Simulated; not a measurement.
# CaF6Pd, PBE: a self-consistent calculation at fixed positions

Program: an electronic-structure code (development build), plane waves with its own PAW datasets. The cell is disordered. It was generated, and needn't be a real material.

## Input

Lengths are in Å, energies in eV and positions fractional. Keys for the starting density, mixing and convergence are left out.

```yaml
crystal:
  lattice:
    - [5.153806, -0.041553, 0.325877]
    - [0.570451, 4.934802, -0.007425]
    - [-0.344769, -0.468894, 4.928934]
  atoms:
    - { symbol: Ca, position: [0.544672, 0.11599, 0.294558] }
    - { symbol: F, position: [0.06298, 0.909848, 0.158762] }
    - { symbol: F, position: [0.415472, 0.823093, 0.791209] }
    - { symbol: F, position: [0.967851, 0.438505, 0.251932] }
    - { symbol: F, position: [0.262729, 0.562078, 0.068678] }
    - { symbol: F, position: [0.605575, 0.48807, 0.900253] }
    - { symbol: F, position: [0.814911, 0.786106, 0.853184] }
    - { symbol: Pd, position: [0.039839, 0.207123, 0.762132] }
kpoints:
  mp_grid: { grid: [4, 4, 4], shift: [0.0, 0.0, 0.0] }
magnetization:
  spin_polarized: false
scf:
  occupations: { method: fermi_dirac }
  lower_state_search: "off"
hamiltonian:
  pseudopotentials: { kind: paw }
  xc: pbe
basis:
  ecutwfc: 420
```

## Result

- Free energy: -13629.0218 eV per cell, -1703.6277 eV per atom (its zero depends on the PAW datasets)
- Energy extrapolated to zero smearing: -13628.8447 eV per cell
- Valence electrons: 70
- k-points at the start of the run: 36
- Spin: not polarised

Electrons near each atom are the smooth valence density's integral over a sphere (radii in Å: Ca 1.40, F 0.96, Pd 1.40). The spheres may overlap, only waves up to 11 Å⁻¹ are summed, and the values aren't ionic charges.

| Atom | Electrons |
|---|---|
| Ca 1 | 8.09 |
| F 2 | 6.53 |
| F 3 | 6.52 |
| F 4 | 6.53 |
| F 5 | 6.47 |
| F 6 | 6.50 |
| F 7 | 6.49 |
| Pd 8 | 16.61 |

Long-wave Fourier components of the smooth valence density, as its integral over the cell times exp(-iG·r), in electrons:

| h k l | d, Å | Re | Im |
|---|---|---|---|
| 1 0 0 | 5.135 | 11.3 | -2.65 |
| 0 0 1 | 4.937 | 19.0 | 8.36 |
| 0 1 0 | 4.913 | 1.00 | -4.32 |
| 1 1 0 | 3.755 | 1.01 | -10.7 |
| 0 1 -1 | 3.677 | -6.86 | 5.63 |
| 1 0 1 | 3.568 | -0.43 | 0.55 |
| 1 0 -1 | 3.550 | 3.08 | -4.09 |
| 1 -1 0 | 3.375 | 1.70 | 8.25 |
| 0 1 1 | 3.315 | -5.86 | 10.7 |
| 1 1 -1 | 3.103 | -13.4 | -0.78 |
| 1 -1 1 | 2.888 | -5.32 | 16.4 |
| 1 1 1 | 2.886 | 26.5 | 2.39 |
| 1 -1 -1 | 2.694 | 18.7 | -14.0 |
| 2 0 0 | 2.567 | 16.3 | -4.99 |

This state isn't known to be the ground state.
